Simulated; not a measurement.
# Sb4As2Ta4, revPBE with spin-orbit coupling: a self-consistent calculation at fixed positions

Program: an electronic-structure code (development build), plane waves with its own PAW datasets. The cell is a known structure type with other elements put in, at an estimated volume. It was generated, and needn't be a real material.

## Input

Lengths are in Å, energies in eV and positions fractional. Keys for the starting density, mixing and convergence are left out.

```yaml
crystal:
  lattice:
    - [0.0, 3.871059, 0.0]
    - [5.255605, -1.935529, 0.0]
    - [-0.046112, 1.935529, -11.045708]
  atoms:
    - { symbol: Sb, position: [0.9548, 0.7341, 0.8245] }
    - { symbol: Sb, position: [0.0452, 0.2659, 0.1755] }
    - { symbol: Sb, position: [0.8119, 0.2259, 0.6021] }
    - { symbol: Sb, position: [0.1881, 0.7741, 0.3979] }
    - { symbol: As, position: [0.3942, 0.7728, 0.9844] }
    - { symbol: As, position: [0.6058, 0.2272, 0.0156] }
    - { symbol: Ta, position: [0.2114, 0.1852, 0.7624] }
    - { symbol: Ta, position: [0.7886, 0.8148, 0.2376] }
    - { symbol: Ta, position: [0.5937, 0.779, 0.5916] }
    - { symbol: Ta, position: [0.4063, 0.221, 0.4084] }
kpoints:
  mp_grid: { grid: [5, 4, 2], shift: [0.5, 0.5, 0.0] }
magnetization:
  noncollinear: true
  spin_orbit: true
scf:
  occupations: { method: fermi_dirac }
hamiltonian:
  pseudopotentials: { kind: paw_fr }
  xc: revpbe
basis:
  ecutwfc: 420
```

## Result

- Free energy: -75536.8696 eV per cell, -7553.6870 eV per atom (its zero depends on the PAW datasets)
- Energy extrapolated to zero smearing: -75536.7198 eV per cell
- Valence electrons: 142
- k-points at the start of the run: 20
- Spin: spinor wavefunctions, with every site's spin moment under 0.01 μB

Electrons near each atom are the smooth valence density's integral over a sphere (radii in Å: Sb 1.40, As 1.40, Ta 1.40). The spheres may overlap, only waves up to 11 Å⁻¹ are summed, and the values aren't ionic charges.

| Atom | Electrons |
|---|---|
| Sb 1 | 13.34 |
| Sb 2 | 13.34 |
| Sb 3 | 13.70 |
| Sb 4 | 13.70 |
| As 5 | 14.08 |
| As 6 | 14.08 |
| Ta 7 | 11.21 |
| Ta 8 | 11.21 |
| Ta 9 | 11.17 |
| Ta 10 | 11.17 |

Long-wave Fourier components of the smooth valence density, as its integral over the cell times exp(-iG·r), in electrons:

| h k l | d, Å | Re | Im |
|---|---|---|---|
| 0 0 1 | 11.046 | 0.12 | 0.00 |
| 0 0 2 | 5.523 | 5.85 | 0.00 |
| 0 1 0 | 5.256 | 16.9 | 0.00 |
| 0 1 -1 | 4.753 | -0.67 | 0.00 |
| 0 1 1 | 4.738 | -4.84 | 0.00 |
| 0 1 -2 | 3.815 | 24.1 | 0.00 |
| 0 1 2 | 3.799 | -24.2 | 0.00 |
| 0 0 3 | 3.682 | 7.40 | 0.00 |
| 1 0 0 | 3.585 | 0.40 | 0.00 |
| 1 -1 1 | 3.585 | 0.41 | 0.00 |
| 1 0 1 | 3.584 | -8.13 | 0.00 |
| 1 -1 0 | 3.584 | -8.13 | 0.00 |
| 1 0 -1 | 3.260 | 0.68 | 0.00 |
| 1 -1 2 | 3.260 | 0.68 | 0.00 |

This state isn't known to be the ground state.
